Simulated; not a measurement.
# Ru2Si2Ho, PBE: a self-consistent calculation at fixed positions

Program: an electronic-structure code (development build), plane waves with its own PAW datasets. The cell is a crystal's, with a point defect. It was generated, and needn't be a real material.

## Input

Lengths are in Å, energies in eV and positions fractional. Keys for the starting density, mixing and convergence are left out.

```yaml
crystal:
  lattice:
    - [-0.003684, 3.975653, -0.013823]
    - [3.969919, -0.003684, -0.021762]
    - [2.008199, 2.001916, -4.609063]
  atoms:
    - { symbol: Ru, position: [0.766011, 0.269183, 0.483409], spin: 2, spin_axis: [0.29097, 0.68295, -0.67001] }
    - { symbol: Si, position: [0.240387, 0.760385, 0.496285] }
    - { symbol: Ho, position: [0.012233, 0.001737, 0.994955], spin: 4, spin_axis: [-0.39667, 0.13884, 0.9074] }
    - { symbol: Si, position: [0.376036, 0.372315, 0.236514] }
    - { symbol: Ru, position: [0.634409, 0.629712, 0.758141], spin: 2, spin_axis: [0.29097, 0.68295, -0.67001] }
kpoints:
  mp_grid: { grid: [5, 5, 4], shift: [0.5, 0.5, 0.5] }
magnetization:
  noncollinear: true
  spin_orbit: false
scf:
  occupations: { method: fermi_dirac }
hamiltonian:
  pseudopotentials: { kind: paw }
  xc: pbe
basis:
  ecutwfc: 420
```

## Result

- Free energy: -24348.6195 eV per cell, -4869.7239 eV per atom (its zero depends on the PAW datasets)
- Energy extrapolated to zero smearing: -24348.5117 eV per cell
- Valence electrons: 61
- k-points at the start of the run: 50
- Spin: spinor wavefunctions
- Total spin moment of the cell: about (-1.5, 0.6, 3.5) μB

Electrons near each atom are the smooth valence density's integral over a sphere (radii in Å: Ru 1.40, Si 1.40, Ho 1.40). The spheres may overlap, only waves up to 11 Å⁻¹ are summed, and the values aren't ionic charges. The spin moments are the program's own, under a smooth weight round each atom that overlaps its neighbours', so an atom can show some of a neighbour's spin and they needn't add up to the total.

| Atom | Electrons | Spin moment (x, y, z), μB |
|---|---|---|
| Ru 1 | 15.84 | -0.02, 0.01, 0.05 |
| Si 2 | 4.15 | 0.00, 0.00, 0.00 |
| Ho 3 | 19.08 | -1.41, 0.53, 3.23 |
| Si 4 | 4.54 | 0.00, 0.00, 0.01 |
| Ru 5 | 16.01 | -0.02, 0.01, 0.05 |

Long-wave Fourier components of the smooth valence density, as its integral over the cell times exp(-iG·r), in electrons:

| h k l | d, Å | Re | Im |
|---|---|---|---|
| 0 0 1 | 4.591 | 2.80 | 9.54 |
| 0 1 1 | 3.658 | 5.34 | 3.67 |
| 1 0 1 | 3.658 | 4.93 | -16.2 |
| 1 0 0 | 3.639 | 7.69 | 15.6 |
| 0 1 0 | 3.629 | 4.99 | -2.69 |
| 1 -1 0 | 2.812 | 12.9 | -1.47 |
| 1 1 1 | 2.806 | 12.8 | -0.84 |
| 0 1 2 | 2.437 | 17.1 | -12.3 |
| 1 0 2 | 2.433 | 15.4 | 1.16 |
| 1 0 -1 | 2.417 | 15.5 | -3.25 |
| 0 1 -1 | 2.411 | 18.6 | 11.7 |
| 1 1 2 | 2.408 | 20.9 | 6.66 |
| 1 -1 -1 | 2.401 | 19.4 | -8.82 |
| 1 -1 1 | 2.395 | 19.8 | 7.70 |

A later search on this cell and these settings reached a state 3.4 meV per atom lower, so the state above isn't the ground state. An open f shell has many self-consistent states, and a run often ends in a higher one.
